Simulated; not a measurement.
# SbNi2O8Cs, a composed functional: a self-consistent calculation at fixed positions

Program: an electronic-structure code (development build), plane waves with its own PAW datasets. The cell is a known structure type with other elements put in, at an estimated volume. It was generated, and needn't be a real material.

## Input

Lengths are in Å, energies in eV and positions fractional. Keys for the starting density, mixing and convergence are left out.

```yaml
crystal:
  lattice:
    - [4.68181559, 0.0, 0.0]
    - [-2.3409073, 4.05457529, 0.0]
    - [0.0, 0.0, 8.95295607]
  atoms:
    - { symbol: Sb, position: [0.0, 0.0, 0.5] }
    - { symbol: Ni, position: [0.33333, 0.66667, 0.6881] }
    - { symbol: Ni, position: [0.66667, 0.33333, 0.3119] }
    - { symbol: O, position: [0.33333, 0.66667, 0.848] }
    - { symbol: O, position: [0.66667, 0.33333, 0.152] }
    - { symbol: O, position: [0.351, 0.056, 0.3754] }
    - { symbol: O, position: [0.944, 0.295, 0.3754] }
    - { symbol: O, position: [0.705, 0.649, 0.3754] }
    - { symbol: O, position: [0.649, 0.944, 0.6246] }
    - { symbol: O, position: [0.056, 0.705, 0.6246] }
    - { symbol: O, position: [0.295, 0.351, 0.6246] }
    - { symbol: Cs, position: [0.0, 0.0, 0.0] }
kpoints:
  mp_grid: { grid: [5, 5, 2], shift: [0.0, 0.0, 0.5] }
magnetization:
  spin_polarized: false
scf:
  occupations: { method: gaussian, width: 0.0198 }
  lower_state_search: "off"
hamiltonian:
  pseudopotentials: { kind: paw }
  xc: { exchange: rpbe, correlation: lyp }
basis:
  ecutwfc: 420
```

## Result

- Free energy: -28390.2994 eV per cell, -2365.8583 eV per atom (its zero depends on the PAW datasets)
- Energy extrapolated to zero smearing: -28390.2994 eV per cell
- Valence electrons: 108
- k-points at the start of the run: 9
- Spin: not polarised

Electrons near each atom are the smooth valence density's integral over a sphere (radii in Å: Sb 1.40, Ni 1.38, O 0.95, Cs 1.40). The spheres may overlap, only waves up to 11 Å⁻¹ are summed, and the values aren't ionic charges.

| Atom | Electrons |
|---|---|
| Sb 1 | 14.72 |
| Ni 2 | 23.60 |
| Ni 3 | 23.60 |
| O 4 | 6.03 |
| O 5 | 6.03 |
| O 6 | 6.06 |
| O 7 | 6.06 |
| O 8 | 6.06 |
| O 9 | 6.06 |
| O 10 | 6.06 |
| O 11 | 6.06 |
| Cs 12 | 6.73 |

Long-wave Fourier components of the smooth valence density, as its integral over the cell times exp(-iG·r), in electrons:

| h k l | d, Å | Re | Im |
|---|---|---|---|
| 0 0 1 | 8.953 | -37.1 | 0.00 |
| 0 0 2 | 4.476 | -8.80 | 0.00 |
| 1 0 0 | 4.055 | -4.00 | 0.00 |
| 1 -1 0 | 4.055 | -4.00 | 0.00 |
| 0 1 0 | 4.055 | -4.00 | 0.00 |
| 1 0 1 | 3.693 | 30.0 | 0.00 |
| 1 0 -1 | 3.693 | -37.3 | 0.00 |
| 1 -1 1 | 3.693 | -37.3 | 0.00 |
| 1 -1 -1 | 3.693 | 30.0 | 0.00 |
| 0 1 1 | 3.693 | -37.3 | 0.00 |
| 0 1 -1 | 3.693 | 30.0 | 0.00 |
| 0 1 2 | 3.005 | 35.8 | 0.00 |
| 0 1 -2 | 3.005 | 9.49 | 0.00 |
| 1 0 2 | 3.005 | 9.49 | 0.00 |

This state isn't known to be the ground state.
